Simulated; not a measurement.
# MnSbSr2O6, r2SCAN: a self-consistent calculation at fixed positions

Program: an electronic-structure code (development build), plane waves with its own PAW datasets. The cell is a known structure type with other elements put in, at an estimated volume. It was generated, and needn't be a real material.

## Input

Lengths are in Å, energies in eV and positions fractional. Keys for the starting density, mixing and convergence are left out.

```yaml
crystal:
  lattice:
    - [0.0, 3.95780163, 3.95780163]
    - [3.95780163, 0.0, 3.95780163]
    - [3.95780163, 3.95780163, 0.0]
  atoms:
    - { symbol: Mn, position: [0.0, 0.0, 0.0], spin: 4.0 }
    - { symbol: Sb, position: [0.5, 0.5, 0.5] }
    - { symbol: Sr, position: [0.25, 0.25, 0.25] }
    - { symbol: Sr, position: [0.75, 0.75, 0.75] }
    - { symbol: O, position: [0.750138863, 0.249861137, 0.249861137] }
    - { symbol: O, position: [0.249861137, 0.750138863, 0.750138863] }
    - { symbol: O, position: [0.249861137, 0.750138863, 0.249861137] }
    - { symbol: O, position: [0.750138863, 0.249861137, 0.750138863] }
    - { symbol: O, position: [0.249861137, 0.249861137, 0.750138863] }
    - { symbol: O, position: [0.750138863, 0.750138863, 0.249861137] }
kpoints:
  mp_grid: { grid: [4, 4, 4], shift: [0.0, 0.0, 0.0] }
magnetization:
  spin_polarized: true
scf:
  occupations: { method: fermi_dirac }
hamiltonian:
  pseudopotentials: { kind: paw }
  xc: r2scan
basis:
  ecutwfc: 500
```

## Result

- Free energy: -20933.9683 eV per cell, -2093.3968 eV per atom (its zero depends on the PAW datasets)
- Energy extrapolated to zero smearing: -20933.9481 eV per cell
- Valence electrons: 86
- k-points at the start of the run: 8
- Spin: collinear
- Total spin moment of the cell: about 4.0 μB

Electrons near each atom are the smooth valence density's integral over a sphere (radii in Å: Mn 1.40, Sb 1.40, Sr 1.40, O 0.95). The spheres may overlap, only waves up to 11 Å⁻¹ are summed, and the values aren't ionic charges. The spin moments are the program's own, from other spheres that don't overlap.

| Atom | Electrons | Spin moment, μB |
|---|---|---|
| Mn 1 | 15.03 | 3.33 |
| Sb 2 | 14.01 | 0.03 |
| Sr 3 | 8.02 | 0.00 |
| Sr 4 | 8.02 | 0.00 |
| O 5 | 5.78 | 0.02 |
| O 6 | 5.78 | 0.02 |
| O 7 | 5.78 | 0.02 |
| O 8 | 5.78 | 0.02 |
| O 9 | 5.78 | 0.02 |
| O 10 | 5.78 | 0.02 |

Long-wave Fourier components of the smooth valence density, as the integral over the cell of the density times exp(-iG·r), in electrons:

| h k l | d, Å | Re | Im |
|---|---|---|---|
| 0 1 0 | 4.570 | 1.07 | 0.00 |
| 1 0 0 | 4.570 | 1.07 | 0.00 |
| 0 0 1 | 4.570 | 1.07 | 0.00 |
| 1 1 1 | 4.570 | 1.07 | 0.00 |
| 1 1 0 | 3.958 | 20.3 | 0.00 |
| 0 1 1 | 3.958 | 20.3 | 0.00 |
| 1 0 1 | 3.958 | 20.3 | 0.00 |
| 1 -1 0 | 2.799 | 17.8 | 0.00 |
| 0 1 -1 | 2.799 | 17.8 | 0.00 |
| 1 0 -1 | 2.799 | 17.8 | 0.00 |
| 1 2 1 | 2.799 | 17.8 | 0.00 |
| 2 1 1 | 2.799 | 17.8 | 0.00 |
| 1 1 2 | 2.799 | 17.8 | 0.00 |
| 0 2 1 | 2.387 | 1.59 | 0.00 |

This state isn't known to be the ground state.
